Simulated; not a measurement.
# SnErPd, a composed functional: a self-consistent calculation at fixed positions

Program: an electronic-structure code (development build), plane waves with its own PAW datasets. The cell is a known structure type with other elements put in, at an estimated volume. It was generated, and needn't be a real material.

## Input

Lengths are in Å, energies in eV and positions fractional. Keys for the starting density, mixing and convergence are left out.

```yaml
crystal:
  lattice:
    - [0.0, 3.192861, 3.192861]
    - [3.192861, 0.0, 3.192861]
    - [3.192861, 3.192861, 0.0]
  atoms:
    - { symbol: Sn, position: [0.0, 0.0, 0.0] }
    - { symbol: Er, position: [0.5, 0.5, 0.5] }
    - { symbol: Pd, position: [0.25, 0.25, 0.25] }
kpoints:
  mp_grid: { grid: [5, 5, 5], shift: [0.0, 0.0, 0.0] }
magnetization:
  spin_polarized: false
scf:
  occupations: { method: fermi_dirac }
  lower_state_search: "off"
hamiltonian:
  pseudopotentials: { kind: paw }
  xc: { exchange: { pbe: 0.25, slater: 0.75 }, correlation: pbesol }
basis:
  ecutwfc: 420
```

## Result

- Free energy: -24603.5379 eV per cell, -8201.1793 eV per atom (its zero depends on the PAW datasets)
- Energy extrapolated to zero smearing: -24603.2442 eV per cell
- Valence electrons: 54
- k-points at the start of the run: 10
- Spin: not polarised

Electrons near each atom are the smooth valence density's integral over a sphere (radii in Å: Sn 1.40, Er 1.40, Pd 1.40). The spheres may overlap, only waves up to 11 Å⁻¹ are summed, and the values aren't ionic charges.

| Atom | Electrons |
|---|---|
| Sn 1 | 12.41 |
| Er 2 | 20.15 |
| Pd 3 | 17.55 |

Long-wave Fourier components of the smooth valence density, as the integral over the cell of the density times exp(-iG·r), in electrons:

| h k l | d, Å | Re | Im |
|---|---|---|---|
| 0 0 1 | 3.687 | -6.79 | -13.4 |
| 0 1 0 | 3.687 | -6.79 | -13.4 |
| 1 0 0 | 3.687 | -6.79 | -13.4 |
| 1 1 1 | 3.687 | -6.79 | 13.4 |
| 0 1 1 | 3.193 | 11.5 | 0.00 |
| 1 0 1 | 3.193 | 11.5 | 0.00 |
| 1 1 0 | 3.193 | 11.5 | 0.00 |
| 0 1 -1 | 2.258 | 26.3 | 0.00 |
| 1 0 -1 | 2.258 | 26.3 | 0.00 |
| 1 1 2 | 2.258 | 26.3 | 0.00 |
| 1 -1 0 | 2.258 | 26.3 | 0.00 |
| 1 2 1 | 2.258 | 26.3 | 0.00 |
| 2 1 1 | 2.258 | 26.3 | 0.00 |
| 0 1 2 | 1.925 | -4.86 | 6.85 |

This state isn't known to be the ground state. Spin polarisation was switched off, and a magnetic state may lie much lower.
